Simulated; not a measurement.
# Hg2Cd2Ba, r2SCAN: a self-consistent calculation at fixed positions

Program: an electronic-structure code (development build), plane waves with its own PAW datasets. The cell is a known structure type with other elements put in, then strained and with its atoms displaced. It was generated, and needn't be a real material.

## Input

Lengths are in Å, energies in eV and positions fractional. Keys for the starting density, mixing and convergence are left out.

```yaml
crystal:
  lattice:
    - [-0.018475, 4.706774, -0.066737]
    - [4.881766, -0.018475, -0.162319]
    - [2.63012, 2.425751, -6.021213]
  atoms:
    - { symbol: Hg, position: [0.385992, 0.364451, 0.234384] }
    - { symbol: Hg, position: [0.614861, 0.623688, 0.786739] }
    - { symbol: Cd, position: [0.759049, 0.242858, 0.467509] }
    - { symbol: Cd, position: [0.245009, 0.739273, 0.498407] }
    - { symbol: Ba, position: [0.978904, 0.999857, 0.003495] }
kpoints:
  mp_grid: { grid: [4, 4, 3], shift: [0.5, 0.0, 0.5] }
magnetization:
  spin_polarized: false
scf:
  occupations: { method: fermi_dirac }
  lower_state_search: "off"
hamiltonian:
  pseudopotentials: { kind: paw }
  xc: r2scan
basis:
  ecutwfc: 500
```

## Result

- Free energy: -50158.1053 eV per cell, -10031.6211 eV per atom (its zero depends on the PAW datasets)
- Energy extrapolated to zero smearing: -50158.0562 eV per cell
- Valence electrons: 90
- k-points at the start of the run: 24
- Spin: not polarised

Electrons near each atom are the smooth valence density's integral over a sphere (radii in Å: Hg 1.40, Cd 1.40, Ba 1.40). The spheres may overlap, only waves up to 11 Å⁻¹ are summed, and the values aren't ionic charges.

| Atom | Electrons |
|---|---|
| Hg 1 | 18.78 |
| Hg 2 | 18.71 |
| Cd 3 | 18.80 |
| Cd 4 | 18.76 |
| Ba 5 | 7.34 |

Long-wave Fourier components of the smooth valence density, as its integral over the cell times exp(-iG·r), in electrons:

| h k l | d, Å | Re | Im |
|---|---|---|---|
| 0 0 1 | 5.895 | -22.3 | -4.34 |
| 0 1 1 | 4.614 | -23.8 | 0.19 |
| 1 0 1 | 4.413 | -17.1 | 2.51 |
| 0 1 0 | 4.401 | -16.5 | -0.82 |
| 1 0 0 | 4.328 | -16.7 | 0.79 |
| 1 -1 0 | 3.401 | 2.43 | 1.45 |
| 1 1 1 | 3.370 | 2.56 | -4.74 |
| 0 1 2 | 3.164 | 19.3 | 0.15 |
| 1 0 2 | 3.059 | 12.1 | -2.23 |
| 1 1 2 | 3.013 | 36.4 | 6.43 |
| 1 -1 -1 | 2.980 | 35.8 | -3.99 |
| 1 0 -1 | 2.975 | 12.6 | 1.79 |
| 0 1 -1 | 2.964 | 21.1 | 1.49 |
| 0 0 2 | 2.947 | 5.64 | 8.47 |

This state isn't known to be the ground state.
